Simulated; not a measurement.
# N6Rb4B2Li2, r2SCAN: a self-consistent calculation at fixed positions

Program: an electronic-structure code (development build), plane waves with its own PAW datasets. The cell is a known structure type with other elements put in, at an estimated volume. It was generated, and needn't be a real material.

## Input

Lengths are in Å, energies in eV and positions fractional. Keys for the starting density, mixing and convergence are left out.

```yaml
crystal:
  lattice:
    - [4.556173, 3.162435, 0.0]
    - [4.556173, -3.162435, 0.0]
    - [1.664654, 0.0, -7.465582]
  atoms:
    - { symbol: "N", position: [0.9067, 0.5765, 0.9137] }
    - { symbol: "N", position: [0.4235, 0.0933, 0.0863] }
    - { symbol: Rb, position: [0.0, 0.0, 0.0] }
    - { symbol: B, position: [0.4888, 0.2146, 0.2167] }
    - { symbol: B, position: [0.7854, 0.5112, 0.7833] }
    - { symbol: Li, position: [0.5423, 0.7355, 0.0305] }
    - { symbol: Li, position: [0.2645, 0.4577, 0.9695] }
    - { symbol: Rb, position: [0.4933, 0.1593, 0.6755] }
    - { symbol: Rb, position: [0.8407, 0.5067, 0.3245] }
    - { symbol: "N", position: [0.5051, 0.6299, 0.7868] }
    - { symbol: "N", position: [0.3701, 0.4949, 0.2132] }
    - { symbol: "N", position: [0.6768, 0.0606, 0.3337] }
    - { symbol: "N", position: [0.9394, 0.3232, 0.6663] }
    - { symbol: Rb, position: [0.1646, 0.8354, 0.5] }
kpoints:
  mp_grid: { grid: [4, 4, 3], shift: [0.5, 0.5, 0.5] }
magnetization:
  spin_polarized: false
scf:
  occupations: { method: fermi_dirac }
  lower_state_search: "off"
hamiltonian:
  pseudopotentials: { kind: paw }
  xc: r2scan
basis:
  ecutwfc: 500
```

## Result

- Free energy: -16143.5183 eV per cell, -1153.1085 eV per atom (its zero depends on the PAW datasets)
- Energy extrapolated to zero smearing: -16143.3130 eV per cell
- Valence electrons: 78
- k-points at the start of the run: 16
- Spin: not polarised

Electrons near each atom are the smooth valence density's integral over a sphere (radii in Å: N 1.02, Rb 1.40, B 1.15, Li 1.40). The spheres may overlap, only waves up to 11 Å⁻¹ are summed, and the values aren't ionic charges.

| Atom | Electrons |
|---|---|
| N 1 | 4.86 |
| N 2 | 4.86 |
| Rb 3 | 7.56 |
| B 4 | 4.59 |
| B 5 | 4.59 |
| Li 6 | 3.51 |
| Li 7 | 3.51 |
| Rb 8 | 7.53 |
| Rb 9 | 7.53 |
| N 10 | 4.84 |
| N 11 | 4.84 |
| N 12 | 4.82 |
| N 13 | 4.82 |
| Rb 14 | 7.49 |

Long-wave Fourier components of the smooth valence density, as its integral over the cell times exp(-iG·r), in electrons:

| h k l | d, Å | Re | Im |
|---|---|---|---|
| 0 0 1 | 7.466 | 5.03 | 0.00 |
| 1 0 0 | 5.154 | -2.89 | 2.76 |
| 0 1 0 | 5.154 | -2.89 | -2.76 |
| 0 1 1 | 4.516 | -1.55 | -0.66 |
| 1 0 1 | 4.516 | -1.55 | 0.66 |
| 1 1 0 | 4.447 | -0.31 | 0.00 |
| 1 1 1 | 4.249 | 4.67 | 0.00 |
| 0 1 -1 | 4.012 | -1.20 | 3.54 |
| 1 0 -1 | 4.012 | -1.20 | -3.54 |
| 0 0 2 | 3.733 | -2.24 | 0.00 |
| 1 1 -1 | 3.500 | -10.9 | 0.00 |
| 1 1 2 | 3.226 | 6.98 | 0.00 |
| 1 0 2 | 3.223 | 2.63 | -0.65 |
| 0 1 2 | 3.223 | 2.63 | 0.65 |

This state isn't known to be the ground state.
